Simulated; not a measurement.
# Ru2AlLa, r2SCAN: a self-consistent calculation at fixed positions

Program: an electronic-structure code (development build), plane waves with its own PAW datasets. The cell is a known structure type with other elements put in, then strained and with its atoms displaced. It was generated, and needn't be a real material.

## Input

Lengths are in Å, energies in eV and positions fractional. Keys for the starting density, mixing and convergence are left out.

```yaml
crystal:
  lattice:
    - [-0.130475, 3.354728, 3.37562]
    - [3.401818, -0.070358, 3.315504]
    - [3.359071, 3.251864, -0.027611]
  atoms:
    - { symbol: Ru, position: [0.224774, 0.249022, 0.2511] }
    - { symbol: Ru, position: [0.737778, 0.769494, 0.756131] }
    - { symbol: Al, position: [0.984313, 0.994928, 0.004394] }
    - { symbol: La, position: [0.502924, 0.508843, 0.487848] }
kpoints:
  mp_grid: { grid: [5, 5, 5], shift: [0.5, 0.0, 0.5] }
magnetization:
  spin_polarized: false
scf:
  occupations: { method: fermi_dirac }
  lower_state_search: "off"
hamiltonian:
  pseudopotentials: { kind: paw }
  xc: r2scan
basis:
  ecutwfc: 500
```

## Result

- Free energy: -18586.8672 eV per cell, -4646.7168 eV per atom (its zero depends on the PAW datasets)
- Energy extrapolated to zero smearing: -18586.8148 eV per cell
- Valence electrons: 46
- k-points at the start of the run: 63
- Spin: not polarised

Electrons near each atom are the smooth valence density's integral over a sphere (radii in Å: Ru 1.40, Al 1.40, La 1.40). The spheres may overlap, only waves up to 11 Å⁻¹ are summed, and the values aren't ionic charges.

| Atom | Electrons |
|---|---|
| Ru 1 | 15.03 |
| Ru 2 | 15.05 |
| Al 3 | 1.97 |
| La 4 | 8.47 |

Long-wave Fourier components of the smooth valence density, as its integral over the cell times exp(-iG·r), in electrons:

| h k l | d, Å | Re | Im |
|---|---|---|---|
| 1 0 0 | 4.015 | -3.88 | 0.35 |
| 0 1 0 | 3.922 | -3.22 | 0.28 |
| 0 0 1 | 3.856 | -4.30 | -0.48 |
| 1 1 1 | 3.816 | -7.47 | -0.01 |
| 0 1 1 | 3.441 | -15.8 | 1.87 |
| 1 1 0 | 3.358 | -15.6 | -1.52 |
| 1 0 1 | 3.335 | -15.6 | -1.68 |
| 1 -1 0 | 2.458 | 18.1 | 2.84 |
| 1 0 -1 | 2.435 | 17.9 | 1.93 |
| 2 1 1 | 2.377 | 17.0 | 2.23 |
| 1 2 1 | 2.374 | 17.0 | -0.44 |
| 0 1 -1 | 2.356 | 17.1 | -0.83 |
| 1 1 2 | 2.336 | 16.7 | 0.38 |
| 1 -1 -1 | 2.112 | -1.32 | 0.13 |

This state isn't known to be the ground state.
